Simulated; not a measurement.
# Cs2S4H6, PBE: a self-consistent calculation at fixed positions

Program: an electronic-structure code (development build), plane waves with its own PAW datasets. The cell is a known structure type with other elements put in, then strained and with its atoms displaced. It was generated, and needn't be a real material.

## Input

Lengths are in Å, energies in eV and positions fractional. Keys for the starting density, mixing and convergence are left out.

```yaml
crystal:
  lattice:
    - [0.038459, 4.636536, 0.064319]
    - [5.0277, 0.038459, 0.050865]
    - [2.443298, 2.223969, -8.580089]
  atoms:
    - { symbol: Cs, position: [0.880838, 0.088773, 0.767141] }
    - { symbol: Cs, position: [0.142969, 0.853237, 0.267664] }
    - { symbol: S, position: [0.676802, 0.441688, 0.078719] }
    - { symbol: S, position: [0.432138, 0.674182, 0.58701] }
    - { symbol: S, position: [0.353696, 0.525676, 0.904093] }
    - { symbol: S, position: [0.585064, 0.278012, 0.408425] }
    - { symbol: H, position: [0.631372, 0.402861, 0.231114] }
    - { symbol: H, position: [0.358632, 0.59615, 0.74018] }
    - { symbol: H, position: [0.496271, 0.483344, 0.999086] }
    - { symbol: H, position: [0.561275, 0.03714, 0.472905] }
    - { symbol: H, position: [0.979721, 0.49729, 0.009745] }
    - { symbol: H, position: [0.445302, 0.494039, 0.524492] }
kpoints:
  mp_grid: { grid: [4, 4, 2], shift: [0.0, 0.0, 0.0] }
magnetization:
  spin_polarized: false
scf:
  occupations: { method: fermi_dirac }
  lower_state_search: "off"
hamiltonian:
  pseudopotentials: { kind: paw }
  xc: pbe
basis:
  ecutwfc: 420
```

## Result

- Free energy: -15039.7439 eV per cell, -1253.3120 eV per atom (its zero depends on the PAW datasets)
- Energy extrapolated to zero smearing: -15039.7438 eV per cell
- Valence electrons: 48
- k-points at the start of the run: 20
- Spin: not polarised

Electrons near each atom are the smooth valence density's integral over a sphere (radii in Å: Cs 1.40, S 1.32, H 0.66). The spheres may overlap, only waves up to 11 Å⁻¹ are summed, and the values aren't ionic charges.

| Atom | Electrons |
|---|---|
| Cs 1 | 6.69 |
| Cs 2 | 6.69 |
| S 3 | 6.28 |
| S 4 | 6.06 |
| S 5 | 6.08 |
| S 6 | 5.92 |
| H 7 | 0.87 |
| H 8 | 0.93 |
| H 9 | 1.26 |
| H 10 | 0.94 |
| H 11 | 0.73 |
| H 12 | 0.98 |

Long-wave Fourier components of the smooth valence density, as its integral over the cell times exp(-iG·r), in electrons:

| h k l | d, Å | Re | Im |
|---|---|---|---|
| 0 0 1 | 8.634 | 0.05 | 0.35 |
| 0 1 0 | 4.853 | -6.18 | -0.17 |
| 0 1 1 | 4.800 | -5.57 | -1.32 |
| 1 0 0 | 4.507 | -7.34 | 0.34 |
| 1 0 1 | 4.447 | 3.45 | 1.14 |
| 0 0 2 | 4.317 | -0.97 | 2.49 |
| 0 1 -1 | 3.825 | -5.59 | -0.83 |
| 0 1 2 | 3.749 | -6.24 | 0.63 |
| 1 0 -1 | 3.658 | 3.43 | 1.04 |
| 1 0 2 | 3.564 | -7.55 | 1.83 |
| 1 1 1 | 3.434 | -0.84 | -0.49 |
| 1 -1 0 | 3.381 | 0.96 | 0.00 |
| 1 1 0 | 3.228 | 16.9 | 1.88 |
| 1 -1 -1 | 3.155 | 15.8 | -3.65 |

This state isn't known to be the ground state.
